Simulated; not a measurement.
# La2Ni2O6, PBE +U: a self-consistent calculation at fixed positions

Program: an electronic-structure code (development build), plane waves with its own PAW datasets. The cell matches entry 2104129 of the Crystallography Open Database, at 1.025 times its volume per atom.

## Input

Lengths are in Å, energies in eV and positions fractional. Keys for the starting density, mixing and convergence are left out.

```yaml
crystal:
  lattice:
    - [2.7507911, 1.58816957, 4.41759071]
    - [-2.7507911, 1.58816957, 4.41759071]
    - [0.0, -3.17633915, 4.41759071]
  atoms:
    - { symbol: La, position: [0.25, 0.25, 0.25] }
    - { symbol: La, position: [0.75, 0.75, 0.75] }
    - { symbol: Ni, position: [0.0, 0.0, 0.0], spin: -2.0 }
    - { symbol: Ni, position: [0.5, 0.5, 0.5], spin: -0.14 }
    - { symbol: O, position: [0.8001, 0.6999, 0.25] }
    - { symbol: O, position: [0.25, 0.8001, 0.6999] }
    - { symbol: O, position: [0.6999, 0.25, 0.8001] }
    - { symbol: O, position: [0.1999, 0.3001, 0.75] }
    - { symbol: O, position: [0.75, 0.1999, 0.3001] }
    - { symbol: O, position: [0.3001, 0.75, 0.1999] }
kpoints:
  mp_grid: { grid: [4, 4, 4], shift: [0.5, 0.5, 0.5] }
magnetization:
  spin_polarized: true
scf:
  occupations: { method: fermi_dirac, width: 0.0433 }
hamiltonian:
  pseudopotentials: { kind: paw }
  xc: pbe
  hubbard:
    projectors: all-electron-ortho-atomic
    sites: [{ species: Ni, l: d, u_eff: 1.43 }]
basis:
  ecutwfc: 420
```

## Result

- Free energy: -27589.5296 eV per cell, -2758.9530 eV per atom (its zero depends on the PAW datasets)
- Energy extrapolated to zero smearing: -27589.5245 eV per cell
- Valence electrons: 94
- k-points at the start of the run: 12
- Spin: collinear
- Total spin moment of the cell: about -2.0 μB

Electrons near each atom are the smooth valence density's integral over a sphere (radii in Å: La 1.40, Ni 1.38, O 0.95). The spheres may overlap, only waves up to 11 Å⁻¹ are summed, and the values aren't ionic charges. The spin moments are the program's own, from other spheres that don't overlap.

| Atom | Electrons | Spin moment, μB |
|---|---|---|
| La 1 | 8.13 | 0.00 |
| La 2 | 8.13 | 0.00 |
| Ni 3 | 18.42 | -0.92 |
| Ni 4 | 18.42 | -0.92 |
| O 5 | 5.67 | -0.01 |
| O 6 | 5.67 | -0.01 |
| O 7 | 5.67 | -0.01 |
| O 8 | 5.67 | -0.01 |
| O 9 | 5.67 | -0.01 |
| O 10 | 5.67 | -0.01 |

Long-wave Fourier components of the smooth valence density, as its integral over the cell times exp(-iG·r), in electrons:

| h k l | d, Å | Re | Im |
|---|---|---|---|
| 1 0 1 | 3.868 | 27.3 | 0.00 |
| 1 1 0 | 3.868 | 27.3 | 0.00 |
| 0 1 1 | 3.868 | 27.3 | 0.00 |
| 0 1 -1 | 2.751 | 23.3 | 0.00 |
| 1 0 -1 | 2.751 | 23.3 | 0.00 |
| 1 -1 0 | 2.751 | 23.3 | 0.00 |
| 2 1 1 | 2.720 | 24.7 | 0.00 |
| 1 1 2 | 2.720 | 24.7 | 0.00 |
| 1 2 1 | 2.720 | 24.7 | 0.00 |
| 0 1 2 | 2.335 | 8.87 | 0.00 |
| 0 2 1 | 2.335 | -8.87 | 0.00 |
| 1 0 2 | 2.335 | -8.87 | 0.00 |
| 1 2 0 | 2.335 | 8.87 | 0.00 |
| 2 0 1 | 2.335 | 8.87 | 0.00 |

This state isn't known to be the ground state.
